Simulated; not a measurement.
# Pt7Sb4Sm3, r2SCAN: a self-consistent calculation at fixed positions

Program: an electronic-structure code (development build), plane waves with its own PAW datasets. The cell matches entry 1532205 of the Crystallography Open Database, at 0.980 times its volume per atom.

## Input

Lengths are in Å, energies in eV and positions fractional. Keys for the starting density, mixing and convergence are left out.

```yaml
crystal:
  lattice:
    - [8.14138145, 2.12088077, 0.0]
    - [8.14138145, -2.12088077, 0.0]
    - [6.41545824, 0.0, -7.99064051]
  atoms:
    - { symbol: Pt, position: [0.01438, 0.01438, 0.67843] }
    - { symbol: Pt, position: [0.98562, 0.98562, 0.32157] }
    - { symbol: Sb, position: [0.17082, 0.17082, 0.975] }
    - { symbol: Sb, position: [0.82918, 0.82918, 0.025] }
    - { symbol: Pt, position: [0.37646, 0.37646, 0.84624] }
    - { symbol: Pt, position: [0.62354, 0.62354, 0.15376] }
    - { symbol: Sm, position: [0.17458, 0.17458, 0.3133] }
    - { symbol: Sm, position: [0.82542, 0.82542, 0.6867] }
    - { symbol: Pt, position: [0.5, 0.5, 0.5] }
    - { symbol: Sm, position: [0.5, 0.5, 0.0] }
    - { symbol: Sb, position: [0.36204, 0.36204, 0.4092] }
    - { symbol: Sb, position: [0.63796, 0.63796, 0.5908] }
    - { symbol: Pt, position: [0.16957, 0.16957, 0.72723] }
    - { symbol: Pt, position: [0.83043, 0.83043, 0.27277] }
kpoints:
  mp_grid: { grid: [5, 5, 3], shift: [0.5, 0.5, 0.0] }
magnetization:
  spin_polarized: false
scf:
  occupations: { method: fermi_dirac }
  lower_state_search: standard
hamiltonian:
  pseudopotentials: { kind: paw }
  xc: r2scan
basis:
  ecutwfc: 500
```

## Result

- Free energy: -138526.2496 eV per cell, -9894.7321 eV per atom (its zero depends on the PAW datasets)
- Energy extrapolated to zero smearing: -138525.9402 eV per cell
- Valence electrons: 234
- k-points at the start of the run: 24
- Spin: not polarised

Electrons near each atom are the smooth valence density's integral over a sphere (radii in Å: Pt 1.40, Sb 1.40, Sm 1.40). The spheres may overlap, only waves up to 11 Å⁻¹ are summed, and the values aren't ionic charges.

| Atom | Electrons |
|---|---|
| Pt 1 | 17.17 |
| Pt 2 | 17.17 |
| Sb 3 | 13.42 |
| Sb 4 | 13.42 |
| Pt 5 | 17.26 |
| Pt 6 | 17.26 |
| Sm 7 | 13.78 |
| Sm 8 | 13.78 |
| Pt 9 | 17.05 |
| Sm 10 | 13.67 |
| Sb 11 | 13.30 |
| Sb 12 | 13.30 |
| Pt 13 | 17.19 |
| Pt 14 | 17.19 |

Long-wave Fourier components of the smooth valence density, as its integral over the cell times exp(-iG·r), in electrons:

| h k l | d, Å | Re | Im |
|---|---|---|---|
| 0 0 1 | 7.991 | -9.77 | 0.00 |
| 1 1 1 | 7.958 | -15.6 | 0.00 |
| 1 1 0 | 6.348 | 10.3 | 0.00 |
| 1 1 2 | 5.124 | -20.1 | 0.00 |
| 0 1 0 | 4.023 | 2.64 | 0.00 |
| 1 0 0 | 4.023 | 2.64 | 0.00 |
| 0 0 2 | 3.995 | -13.4 | 0.00 |
| 2 2 2 | 3.979 | 1.36 | 0.00 |
| 0 1 1 | 3.919 | 13.4 | 0.00 |
| 1 0 1 | 3.919 | 13.4 | 0.00 |
| 1 1 -1 | 3.918 | -18.2 | 0.00 |
| 2 2 1 | 3.906 | -19.6 | 0.00 |
| 0 1 -1 | 3.337 | -18.7 | 0.00 |
| 1 0 -1 | 3.337 | -18.7 | 0.00 |

This state isn't known to be the ground state.
